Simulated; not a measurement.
# Cs2F6YMn, r2SCAN: a self-consistent calculation at fixed positions

Program: an electronic-structure code (development build), plane waves with its own PAW datasets. The cell is disordered. It was generated, and needn't be a real material.

## Input

Lengths are in Å, energies in eV and positions fractional. Keys for the starting density, mixing and convergence are left out.

```yaml
crystal:
  lattice:
    - [6.533169, -0.653063, 1.174514]
    - [0.955669, 5.480168, -0.526903]
    - [1.193784, -0.136794, 5.821983]
  atoms:
    - { symbol: Cs, position: [0.53531, 0.373763, 0.383939] }
    - { symbol: Cs, position: [0.153631, 0.291908, 0.034801] }
    - { symbol: F, position: [0.865189, 0.818031, 0.559891] }
    - { symbol: F, position: [0.629098, 0.658721, 0.737828] }
    - { symbol: F, position: [0.237436, 0.786052, 0.767566] }
    - { symbol: F, position: [0.494488, 0.866009, 0.640803] }
    - { symbol: F, position: [0.877713, 0.138638, 0.483889] }
    - { symbol: F, position: [0.887075, 0.512913, 0.510917] }
    - { symbol: "Y", position: [0.817186, 0.817718, 0.999403] }
    - { symbol: Mn, position: [0.207463, 0.813979, 0.318207] }
kpoints:
  mp_grid: { grid: [3, 3, 4], shift: [0.5, 0.0, 0.5] }
magnetization:
  spin_polarized: false
scf:
  occupations: { method: fermi_dirac }
  lower_state_search: "off"
hamiltonian:
  pseudopotentials: { kind: paw }
  xc: r2scan
basis:
  ecutwfc: 500
```

## Result

- Free energy: -23978.7552 eV per cell, -2397.8755 eV per atom (its zero depends on the PAW datasets)
- Energy extrapolated to zero smearing: -23978.6194 eV per cell
- Valence electrons: 86
- k-points at the start of the run: 18
- Spin: not polarised

Electrons near each atom are the smooth valence density's integral over a sphere (radii in Å: Cs 1.40, F 0.96, Y 1.40, Mn 1.40). The spheres may overlap, only waves up to 11 Å⁻¹ are summed, and the values aren't ionic charges.

| Atom | Electrons |
|---|---|
| Cs 1 | 6.70 |
| Cs 2 | 6.71 |
| F 3 | 6.70 |
| F 4 | 6.70 |
| F 5 | 6.67 |
| F 6 | 6.68 |
| F 7 | 6.64 |
| F 8 | 6.67 |
| Y 9 | 8.59 |
| Mn 10 | 13.81 |

Long-wave Fourier components of the smooth valence density, as its integral over the cell times exp(-iG·r), in electrons:

| h k l | d, Å | Re | Im |
|---|---|---|---|
| 1 0 0 | 6.167 | 7.84 | 2.72 |
| 0 1 0 | 5.546 | 5.32 | 27.5 |
| 0 0 1 | 5.487 | -19.1 | 3.05 |
| 1 0 1 | 5.185 | -11.0 | -15.2 |
| 1 1 0 | 4.326 | 6.33 | -5.94 |
| 0 1 -1 | 4.132 | 10.3 | -3.28 |
| 1 -1 0 | 3.948 | -0.57 | -3.97 |
| 1 -1 1 | 3.837 | 2.92 | 10.9 |
| 1 1 1 | 3.740 | -3.05 | -7.57 |
| 0 1 1 | 3.704 | -10.6 | -4.31 |
| 1 0 -1 | 3.496 | 7.80 | 0.74 |
| 2 0 1 | 3.266 | -10.3 | -7.34 |
| 1 1 -1 | 3.134 | -16.2 | 15.4 |
| 2 0 0 | 3.083 | -10.5 | 4.62 |

This state isn't known to be the ground state.
